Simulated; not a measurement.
# I, PBE: a self-consistent calculation at fixed positions

Program: an electronic-structure code (development build), plane waves with its own PAW datasets. The system is an isolated atom, molecule or cluster in a periodic box.

## Input

Lengths are in Å, energies in eV and positions fractional. Keys for the starting density, mixing and convergence are left out.

```yaml
crystal:
  lattice:
    - [5.811005, 0.0, 0.0]
    - [0.0, 7.893157, 0.0]
    - [0.0, 0.0, 8.332864]
  atoms:
    - { symbol: I, position: [0.767502, 0.216608, 0.85949] }
kpoints:
  mp_grid: { grid: [1, 1, 1], shift: [0.0, 0.0, 0.0] }
magnetization:
  spin_polarized: false
scf:
  occupations: { method: fermi_dirac }
  lower_state_search: "off"
hamiltonian:
  pseudopotentials: { kind: paw }
  xc: pbe
basis:
  ecutwfc: 420
```

## Result

- Free energy: -7511.5706 eV per cell, -7511.5706 eV per atom (its zero depends on the PAW datasets)
- Energy extrapolated to zero smearing: -7511.4361 eV per cell
- Valence electrons: 17
- k-points at the start of the run: 1
- Spin: not polarised

Electrons near each atom are the smooth valence density's integral over a sphere (radii in Å: I 1.40). The spheres may overlap, only waves up to 11 Å⁻¹ are summed, and the values aren't ionic charges.

| Atom | Electrons |
|---|---|
| I 1 | 14.89 |

Long-wave Fourier components of the smooth valence density, as its integral over the cell times exp(-iG·r), in electrons:

| h k l | d, Å | Re | Im |
|---|---|---|---|
| 0 0 1 | 8.333 | 9.94 | 12.1 |
| 0 1 0 | 7.893 | 3.23 | -15.2 |
| 1 0 0 | 5.811 | 1.59 | 14.4 |
| 0 1 1 | 5.730 | 12.8 | -6.61 |
| 0 1 -1 | 5.730 | -8.97 | -11.2 |
| 1 0 1 | 4.766 | -9.41 | 9.64 |
| 1 0 -1 | 4.766 | 11.3 | 7.36 |
| 1 1 0 | 4.680 | 13.3 | 1.33 |
| 1 -1 0 | 4.680 | -12.7 | 4.20 |
| 0 0 2 | 4.166 | -2.44 | 12.3 |
| 1 1 1 | 4.080 | 6.93 | 10.4 |
| 1 1 -1 | 4.080 | 8.85 | -8.81 |
| 1 -1 1 | 4.080 | -10.6 | -6.67 |
| 1 -1 -1 | 4.080 | -4.49 | 11.6 |

This state isn't known to be the ground state.
